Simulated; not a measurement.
# BaTiO3, a composed functional: a self-consistent calculation at fixed positions

Program: an electronic-structure code (development build), plane waves with its own PAW datasets. The cell is disordered. It was generated, and needn't be a real material.

## Input

Lengths are in Å, energies in eV and positions fractional. Keys for the starting density, mixing and convergence are left out.

```yaml
crystal:
  lattice:
    - [3.131591, 0.346519, 1.346169]
    - [-0.530614, 4.350782, -0.528116]
    - [-0.888179, -0.434704, 4.354072]
  atoms:
    - { symbol: Ba, position: [0.879256, 0.592358, 0.527582] }
    - { symbol: Ti, position: [0.234462, 0.159706, 0.828089] }
    - { symbol: O, position: [0.500086, 0.754444, 0.145821] }
    - { symbol: O, position: [0.669701, 0.29422, 0.083819] }
    - { symbol: O, position: [0.946909, 0.043734, 0.269871] }
kpoints:
  mp_grid: { grid: [5, 4, 4], shift: [0.0, 0.0, 0.0] }
magnetization:
  spin_polarized: false
scf:
  occupations: { method: fermi_dirac }
  lower_state_search: "off"
hamiltonian:
  pseudopotentials: { kind: paw }
  xc: { exchange: { rpw86: 0.63, slater: 0.37 }, correlation: pbe }
basis:
  ecutwfc: 420
```

## Result

- Free energy: -10070.2981 eV per cell, -2014.0596 eV per atom (its zero depends on the PAW datasets)
- Energy extrapolated to zero smearing: -10070.2062 eV per cell
- Valence electrons: 40
- k-points at the start of the run: 42
- Spin: not polarised

Electrons near each atom are the smooth valence density's integral over a sphere (radii in Å: Ba 1.40, Ti 1.40, O 0.95). The spheres may overlap, only waves up to 11 Å⁻¹ are summed, and the values aren't ionic charges.

| Atom | Electrons |
|---|---|
| Ba 1 | 7.64 |
| Ti 2 | 10.96 |
| O 3 | 5.43 |
| O 4 | 5.58 |
| O 5 | 5.51 |

Long-wave Fourier components of the smooth valence density, as its integral over the cell times exp(-iG·r), in electrons:

| h k l | d, Å | Re | Im |
|---|---|---|---|
| 0 1 0 | 4.334 | 3.77 | -5.63 |
| 0 0 1 | 4.310 | 5.76 | -3.06 |
| 0 1 -1 | 3.378 | -1.86 | -5.41 |
| 1 0 0 | 3.362 | 1.28 | 0.69 |
| 1 0 1 | 2.925 | 2.04 | -1.01 |
| 0 1 1 | 2.812 | 7.77 | -5.93 |
| 1 -1 0 | 2.685 | 5.64 | -2.11 |
| 1 1 0 | 2.629 | 0.16 | -7.42 |
| 1 -1 1 | 2.602 | 7.34 | 3.91 |
| 1 0 -1 | 2.442 | -13.4 | -2.78 |
| 1 1 1 | 2.279 | 2.88 | -12.1 |
| 1 1 -1 | 2.211 | 0.75 | 6.27 |
| 0 2 0 | 2.167 | -5.11 | -5.89 |
| 0 0 2 | 2.155 | -4.02 | -1.04 |

This state isn't known to be the ground state.
